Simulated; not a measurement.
# SbNiEu, a composed functional: a self-consistent calculation at fixed positions

Program: an electronic-structure code (development build), plane waves with its own PAW datasets. The cell is a known structure type with other elements put in, at an estimated volume. It was generated, and needn't be a real material.

## Input

Lengths are in Å, energies in eV and positions fractional. Keys for the starting density, mixing and convergence are left out.

```yaml
crystal:
  lattice:
    - [0.0, 3.252324, 3.252324]
    - [3.252324, 0.0, 3.252324]
    - [3.252324, 3.252324, 0.0]
  atoms:
    - { symbol: Sb, position: [0.0, 0.0, 0.0] }
    - { symbol: Ni, position: [0.25, 0.25, 0.25] }
    - { symbol: Eu, position: [0.5, 0.5, 0.5] }
kpoints:
  mp_grid: { grid: [5, 5, 5], shift: [0.0, 0.0, 0.0] }
magnetization:
  spin_polarized: false
scf:
  occupations: { method: gaussian, width: 0.0285 }
  lower_state_search: "off"
hamiltonian:
  pseudopotentials: { kind: paw }
  xc:
    exchange: { pbe: { weight: 1.0, kappa: 0.838, mu: 0.2023 } }
    correlation: lyp
basis:
  ecutwfc: 420
```

## Result

- Free energy: -21034.8539 eV per cell, -7011.6180 eV per atom (its zero depends on the PAW datasets)
- Energy extrapolated to zero smearing: -21034.8420 eV per cell
- Valence electrons: 50
- k-points at the start of the run: 10
- Spin: not polarised

Electrons near each atom are the smooth valence density's integral over a sphere (radii in Å: Sb 1.40, Ni 1.38, Eu 1.40). The spheres may overlap, only waves up to 11 Å⁻¹ are summed, and the values aren't ionic charges.

| Atom | Electrons |
|---|---|
| Sb 1 | 13.23 |
| Ni 2 | 17.57 |
| Eu 3 | 14.85 |

Long-wave Fourier components of the smooth valence density, as the integral over the cell of the density times exp(-iG·r), in electrons:

| h k l | d, Å | Re | Im |
|---|---|---|---|
| 0 1 0 | 3.756 | -0.95 | -15.0 |
| 1 0 0 | 3.756 | -0.95 | -15.0 |
| 0 0 1 | 3.756 | -0.95 | -15.0 |
| 1 1 1 | 3.756 | -0.95 | 15.0 |
| 0 1 1 | 3.252 | 5.63 | 0.00 |
| 1 0 1 | 3.252 | 5.63 | 0.00 |
| 1 1 0 | 3.252 | 5.63 | 0.00 |
| 1 -1 0 | 2.300 | 25.7 | 0.00 |
| 0 1 -1 | 2.300 | 25.7 | 0.00 |
| 1 0 -1 | 2.300 | 25.7 | 0.00 |
| 1 1 2 | 2.300 | 25.7 | 0.00 |
| 1 2 1 | 2.300 | 25.7 | 0.00 |
| 2 1 1 | 2.300 | 25.7 | 0.00 |
| 1 -1 1 | 1.961 | -0.03 | -10.2 |

A later search on this cell and these settings reached a state 22 meV per atom lower, so the state above isn't the ground state. Spin polarisation was switched off, and a magnetic state may lie much lower.
